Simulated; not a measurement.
# B8Lu4, LDA: a self-consistent calculation at fixed positions

Program: an electronic-structure code (development build), plane waves with its own PAW datasets. The cell is strained, with displaced atoms. It was generated, and needn't be a real material.

## Input

Lengths are in Å, energies in eV and positions fractional. Keys for the starting density, mixing and convergence are left out.

```yaml
crystal:
  lattice:
    - [3.315551, 0.06828, -3.744012]
    - [-3.248864, 5.685236, -0.04515]
    - [3.248954, -0.029727, 3.685716]
  atoms:
    - { symbol: B, position: [0.444677, 0.351869, 0.943323] }
    - { symbol: B, position: [0.429316, 0.843355, 0.946575] }
    - { symbol: B, position: [0.900674, 0.348067, 0.429431] }
    - { symbol: B, position: [0.929709, 0.831822, 0.455506] }
    - { symbol: B, position: [0.09712, 0.198458, 0.611789] }
    - { symbol: B, position: [0.086572, 0.694575, 0.590548] }
    - { symbol: B, position: [0.584286, 0.177055, 0.09878] }
    - { symbol: B, position: [0.585248, 0.689119, 0.078954] }
    - { symbol: Lu, position: [0.981465, 0.96871, 0.99981] }
    - { symbol: Lu, position: [0.984723, 0.505744, 0.968014] }
    - { symbol: Lu, position: [0.504643, 0.004263, 0.490136] }
    - { symbol: Lu, position: [0.485768, 0.508622, 0.523735] }
kpoints:
  mp_grid: { grid: [4, 3, 4], shift: [0.0, 0.0, 0.0] }
magnetization:
  spin_polarized: false
scf:
  occupations: { method: cold, width: 0.0447 }
  lower_state_search: "off"
hamiltonian:
  pseudopotentials: { kind: paw }
  xc: lda
basis:
  ecutwfc: 420
```

## Result

- Free energy: -59177.0428 eV per cell, -4931.4202 eV per atom (its zero depends on the PAW datasets)
- Energy extrapolated to zero smearing: -59177.0425 eV per cell
- Valence electrons: 124
- k-points at the start of the run: 26
- Spin: not polarised

Electrons near each atom are the smooth valence density's integral over a sphere (radii in Å: B 1.15, Lu 1.40). The spheres may overlap, only waves up to 11 Å⁻¹ are summed, and the values aren't ionic charges.

| Atom | Electrons |
|---|---|
| B 1 | 2.93 |
| B 2 | 3.12 |
| B 3 | 2.94 |
| B 4 | 3.04 |
| B 5 | 2.85 |
| B 6 | 3.15 |
| B 7 | 2.98 |
| B 8 | 3.10 |
| Lu 9 | 23.25 |
| Lu 10 | 23.26 |
| Lu 11 | 23.21 |
| Lu 12 | 23.23 |

Long-wave Fourier components of the smooth valence density, as the integral over the cell of the density times exp(-iG·r), in electrons:

| h k l | d, Å | Re | Im |
|---|---|---|---|
| 0 1 0 | 5.703 | -0.60 | 6.01 |
| 1 0 0 | 4.594 | -0.53 | 3.57 |
| 1 -1 0 | 4.507 | -0.46 | -1.97 |
| 0 1 -1 | 4.497 | 0.54 | 12.6 |
| 0 0 1 | 4.469 | 0.09 | 6.21 |
| 1 0 -1 | 3.713 | 61.5 | 1.85 |
| 1 -1 1 | 3.282 | 0.96 | -4.84 |
| 1 1 -1 | 3.150 | -0.53 | 2.17 |
| 1 -1 -1 | 3.075 | 0.96 | -6.36 |
| 1 1 0 | 3.056 | -0.72 | 5.89 |
| 0 2 -1 | 3.011 | -1.31 | 3.25 |
| 0 1 1 | 2.986 | -0.42 | -3.54 |
| 1 -2 0 | 2.981 | -0.79 | -5.63 |
| 1 0 1 | 2.858 | 60.2 | 7.46 |

This state isn't known to be the ground state.
